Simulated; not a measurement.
# Ce2Ag2Ge2, r2SCAN: a self-consistent calculation at fixed positions

Program: an electronic-structure code (development build), plane waves with its own PAW datasets. The cell matches entry 1509188 of the Crystallography Open Database, at 1.043 times its volume per atom.

## Input

Lengths are in Å, energies in eV and positions fractional. Keys for the starting density, mixing and convergence are left out.

```yaml
crystal:
  lattice:
    - [4.60853767, 0.0, 0.0]
    - [-2.30426884, 3.99110802, 0.0]
    - [0.0, 0.0, 7.81997102]
  atoms:
    - { symbol: Ce, position: [0.0, 0.0, 0.25] }
    - { symbol: Ce, position: [0.0, 0.0, 0.75] }
    - { symbol: Ag, position: [0.3333, 0.6667, 0.0052] }
    - { symbol: Ag, position: [0.6666, 0.3333, 0.5052] }
    - { symbol: Ge, position: [0.3333, 0.6667, 0.4547] }
    - { symbol: Ge, position: [0.6666, 0.3333, 0.9547] }
kpoints:
  mp_grid: { grid: [5, 5, 3], shift: [0.0, 0.0, 0.5] }
magnetization:
  spin_polarized: true
scf:
  occupations: { method: fermi_dirac, width: 0.0739 }
hamiltonian:
  pseudopotentials: { kind: paw }
  xc: r2scan
basis:
  ecutwfc: 500
```

## Result

- Free energy: -36996.9333 eV per cell, -6166.1555 eV per atom (its zero depends on the PAW datasets)
- Energy extrapolated to zero smearing: -36996.9242 eV per cell
- Valence electrons: 90
- k-points at the start of the run: 24
- Spin: collinear
- Total spin moment of the cell: about 2.1 μB

Electrons near each atom are the smooth valence density's integral over a sphere (radii in Å: Ce 1.40, Ag 1.40, Ge 1.40). The spheres may overlap, only waves up to 11 Å⁻¹ are summed, and the values aren't ionic charges. The spin moments are the program's own, from other spheres that don't overlap.

| Atom | Electrons | Spin moment, μB |
|---|---|---|
| Ce 1 | 9.29 | 1.01 |
| Ce 2 | 9.29 | 1.01 |
| Ag 3 | 18.16 | -0.01 |
| Ag 4 | 18.16 | -0.01 |
| Ge 5 | 12.97 | -0.02 |
| Ge 6 | 12.97 | -0.02 |

Long-wave Fourier components of the smooth valence density, as its integral over the cell times exp(-iG·r), in electrons:

| h k l | d, Å | Re | Im |
|---|---|---|---|
| 1 0 0 | 3.991 | -12.8 | -0.01 |
| 1 -1 0 | 3.991 | -12.8 | -0.01 |
| 0 1 0 | 3.991 | -12.8 | 0.00 |
| 0 0 2 | 3.910 | 35.1 | 10.1 |
| 1 0 1 | 3.555 | -6.04 | -6.69 |
| 1 0 -1 | 3.555 | 6.05 | -6.68 |
| 1 -1 1 | 3.555 | 6.04 | 6.69 |
| 1 -1 -1 | 3.555 | -6.05 | 6.68 |
| 0 1 1 | 3.555 | 6.04 | 6.69 |
| 0 1 -1 | 3.555 | -6.04 | 6.69 |
| 1 0 2 | 2.793 | -27.8 | -4.23 |
| 1 0 -2 | 2.793 | -27.8 | 4.22 |
| 1 -1 2 | 2.793 | -27.8 | -4.23 |
| 1 -1 -2 | 2.793 | -27.8 | 4.22 |

This state isn't known to be the ground state. An open f shell has many self-consistent states, and a run often ends in a higher one.
